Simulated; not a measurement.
# Fe2Nb2O8, revPBE: a self-consistent calculation at fixed positions

Program: an electronic-structure code (development build), plane waves with its own PAW datasets. The cell matches entry 2002235 of the Crystallography Open Database, at 1.026 times its volume per atom.

## Input

Lengths are in Å, energies in eV and positions fractional. Keys for the starting density, mixing and convergence are left out.

```yaml
crystal:
  lattice:
    - [5.03468785, 0.0, 0.0]
    - [0.0, 5.65494687, 0.0]
    - [-0.00490156, 0.0, 4.67665215]
  atoms:
    - { symbol: Fe, position: [0.25, 0.6687, 0.5] }
    - { symbol: Fe, position: [0.75, 0.3313, 0.5] }
    - { symbol: Nb, position: [0.25, 0.1824, 0.0] }
    - { symbol: Nb, position: [0.75, 0.8176, 0.0] }
    - { symbol: O, position: [0.919, 0.116, 0.767] }
    - { symbol: O, position: [0.581, 0.116, 0.233] }
    - { symbol: O, position: [0.081, 0.884, 0.233] }
    - { symbol: O, position: [0.419, 0.884, 0.767] }
    - { symbol: O, position: [0.418, 0.384, 0.738] }
    - { symbol: O, position: [0.082, 0.384, 0.262] }
    - { symbol: O, position: [0.582, 0.616, 0.262] }
    - { symbol: O, position: [0.918, 0.616, 0.738] }
kpoints:
  mp_grid: { grid: [4, 3, 4], shift: [0.5, 0.5, 0.0] }
magnetization:
  spin_polarized: false
scf:
  occupations: { method: fermi_dirac }
  lower_state_search: "off"
hamiltonian:
  pseudopotentials: { kind: paw }
  xc: revpbe
basis:
  ecutwfc: 420
```

## Result

- Free energy: -22634.1827 eV per cell, -1886.1819 eV per atom (its zero depends on the PAW datasets)
- Energy extrapolated to zero smearing: -22633.9846 eV per cell
- Valence electrons: 106
- k-points at the start of the run: 16
- Spin: not polarised

Electrons near each atom are the smooth valence density's integral over a sphere (radii in Å: Fe 1.40, Nb 1.40, O 0.95). The spheres may overlap, only waves up to 11 Å⁻¹ are summed, and the values aren't ionic charges.

| Atom | Electrons |
|---|---|
| Fe 1 | 15.93 |
| Fe 2 | 15.93 |
| Nb 3 | 11.98 |
| Nb 4 | 11.98 |
| O 5 | 5.71 |
| O 6 | 5.71 |
| O 7 | 5.71 |
| O 8 | 5.71 |
| O 9 | 5.71 |
| O 10 | 5.71 |
| O 11 | 5.71 |
| O 12 | 5.71 |

Long-wave Fourier components of the smooth valence density, as its integral over the cell times exp(-iG·r), in electrons:

| h k l | d, Å | Re | Im |
|---|---|---|---|
| 0 1 0 | 5.655 | -5.30 | 0.00 |
| 0 0 1 | 4.677 | -7.63 | 0.00 |
| 1 1 0 | 3.760 | 7.03 | 0.00 |
| 1 -1 0 | 3.760 | -7.03 | 0.00 |
| 0 1 1 | 3.604 | 21.1 | 0.00 |
| 0 1 -1 | 3.604 | 21.1 | 0.00 |
| 1 1 -1 | 2.932 | -30.1 | 0.00 |
| 1 -1 -1 | 2.932 | 30.1 | 0.00 |
| 1 1 1 | 2.929 | -30.0 | 0.00 |
| 1 -1 1 | 2.929 | 30.0 | 0.00 |
| 0 2 0 | 2.828 | -15.8 | 0.00 |
| 2 0 0 | 2.517 | -14.8 | 0.00 |
| 1 2 0 | 2.465 | -9.99 | 0.00 |
| 1 -2 0 | 2.465 | 9.99 | 0.00 |

This state isn't known to be the ground state.
